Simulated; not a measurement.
# Si2Se4, PBE: a self-consistent calculation at fixed positions

Program: an electronic-structure code (development build), plane waves with its own PAW datasets. The cell is strained, with displaced atoms. It was generated, and needn't be a real material.

## Input

Lengths are in Å, energies in eV and positions fractional. Keys for the starting density, mixing and convergence are left out.

```yaml
crystal:
  lattice:
    - [-0.019842, -0.021489, 5.867287]
    - [4.799832, -2.950744, 2.928263]
    - [4.858946, 3.014053, -2.961052]
  atoms:
    - { symbol: Si, position: [0.258054, 0.986453, 0.014101] }
    - { symbol: Si, position: [0.728909, 0.01362, 0.964871] }
    - { symbol: Se, position: [0.197212, 0.90899, 0.349215] }
    - { symbol: Se, position: [0.791539, 0.086137, 0.651918] }
    - { symbol: Se, position: [0.27969, 0.335467, 0.904054] }
    - { symbol: Se, position: [0.688338, 0.66952, 0.08794] }
kpoints:
  mp_grid: { grid: [4, 4, 4], shift: [0.0, 0.5, 0.5] }
magnetization:
  spin_polarized: false
scf:
  occupations: { method: fermi_dirac }
  lower_state_search: "off"
hamiltonian:
  pseudopotentials: { kind: paw }
  xc: pbe
basis:
  ecutwfc: 420
```

## Result

- Free energy: -23150.2001 eV per cell, -3858.3667 eV per atom (its zero depends on the PAW datasets)
- Energy extrapolated to zero smearing: -23150.2001 eV per cell
- Valence electrons: 72
- k-points at the start of the run: 32
- Spin: not polarised

Electrons near each atom are the smooth valence density's integral over a sphere (radii in Å: Si 1.40, Se 1.40). The spheres may overlap, only waves up to 11 Å⁻¹ are summed, and the values aren't ionic charges.

| Atom | Electrons |
|---|---|
| Si 1 | 3.78 |
| Si 2 | 3.63 |
| Se 3 | 15.03 |
| Se 4 | 15.14 |
| Se 5 | 15.14 |
| Se 6 | 15.20 |

Long-wave Fourier components of the smooth valence density, as its integral over the cell times exp(-iG·r), in electrons:

| h k l | d, Å | Re | Im |
|---|---|---|---|
| 0 0 1 | 5.091 | 11.9 | 0.93 |
| 0 1 0 | 5.032 | 14.4 | 0.57 |
| 1 0 -1 | 5.029 | -3.86 | -0.93 |
| 1 1 0 | 5.000 | 1.71 | -0.57 |
| 0 1 1 | 4.829 | 4.57 | 0.27 |
| 1 1 -1 | 4.191 | -1.62 | -0.16 |
| 1 0 0 | 4.160 | -0.10 | -0.49 |
| 1 0 -2 | 3.187 | -44.6 | -2.14 |
| 1 1 1 | 3.159 | -43.9 | -3.48 |
| 1 -1 -1 | 3.145 | 41.9 | 2.40 |
| 1 2 0 | 3.143 | 43.9 | 2.96 |
| 0 1 -1 | 2.971 | -37.0 | 0.29 |
| 2 1 -1 | 2.933 | 40.6 | 5.33 |
| 0 1 2 | 2.846 | -2.45 | 0.53 |

This state isn't known to be the ground state.
